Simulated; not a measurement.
# Na2As4In2K4, PBE: a self-consistent calculation at fixed positions

Program: an electronic-structure code (development build), plane waves with its own PAW datasets. The cell is disordered. It was generated, and needn't be a real material.

## Input

Lengths are in Å, energies in eV and positions fractional. Keys for the starting density, mixing and convergence are left out.

```yaml
crystal:
  lattice:
    - [6.736112, -1.030675, -0.200527]
    - [-0.012064, 8.060047, -0.108368]
    - [-1.586446, -0.016419, 7.334229]
  atoms:
    - { symbol: Na, position: [0.585722, 0.911277, 0.073464] }
    - { symbol: Na, position: [0.793067, 0.590841, 0.724008] }
    - { symbol: As, position: [0.267381, 0.125003, 0.98058] }
    - { symbol: As, position: [0.52681, 0.727859, 0.403756] }
    - { symbol: As, position: [0.256381, 0.933094, 0.26991] }
    - { symbol: As, position: [0.51984, 0.273539, 0.779138] }
    - { symbol: In, position: [0.912305, 0.677133, 0.148161] }
    - { symbol: In, position: [0.892508, 0.213998, 0.010268] }
    - { symbol: K, position: [0.139137, 0.451946, 0.484461] }
    - { symbol: K, position: [0.274642, 0.521942, 0.99556] }
    - { symbol: K, position: [0.576528, 0.284516, 0.36177] }
    - { symbol: K, position: [0.981281, 0.98734, 0.585036] }
kpoints:
  mp_grid: { grid: [3, 3, 3], shift: [0.0, 0.5, 0.0] }
magnetization:
  spin_polarized: false
scf:
  occupations: { method: fermi_dirac, width: 0.055 }
  lower_state_search: "off"
hamiltonian:
  pseudopotentials: { kind: paw }
  xc: pbe
basis:
  ecutwfc: 420
```

## Result

- Free energy: -39745.0034 eV per cell, -3312.0836 eV per atom (its zero depends on the PAW datasets)
- Energy extrapolated to zero smearing: -39744.9651 eV per cell
- Valence electrons: 140
- k-points at the start of the run: 14
- Spin: not polarised

Electrons near each atom are the smooth valence density's integral over a sphere (radii in Å: Na 1.40, As 1.40, In 1.40, K 1.40). The spheres may overlap, only waves up to 11 Å⁻¹ are summed, and the values aren't ionic charges.

| Atom | Electrons |
|---|---|
| Na 1 | 8.31 |
| Na 2 | 8.29 |
| As 3 | 13.92 |
| As 4 | 13.83 |
| As 5 | 13.85 |
| As 6 | 13.85 |
| In 7 | 11.37 |
| In 8 | 11.38 |
| K 9 | 7.84 |
| K 10 | 7.88 |
| K 11 | 7.86 |
| K 12 | 7.83 |

Long-wave Fourier components of the smooth valence density, as the integral over the cell of the density times exp(-iG·r), in electrons:

| h k l | d, Å | Re | Im |
|---|---|---|---|
| 0 1 0 | 7.955 | 6.97 | -4.58 |
| 0 0 1 | 7.279 | 16.1 | -14.5 |
| 1 0 0 | 6.537 | -11.1 | -6.99 |
| 1 0 -1 | 5.583 | 17.7 | -4.86 |
| 0 1 -1 | 5.519 | -15.7 | -5.46 |
| 1 -1 0 | 5.502 | 4.61 | -17.1 |
| 0 1 1 | 5.233 | 35.2 | -29.5 |
| 1 -1 -1 | 4.792 | -11.4 | -18.7 |
| 1 1 0 | 4.695 | -8.92 | -9.54 |
| 1 1 -1 | 4.376 | 3.77 | -0.20 |
| 1 0 1 | 4.366 | -4.12 | -4.46 |
| 1 -1 1 | 4.074 | 3.70 | 7.00 |
| 0 2 0 | 3.978 | -10.8 | -8.86 |
| 1 -2 0 | 3.670 | 15.3 | -10.8 |

This state isn't known to be the ground state.
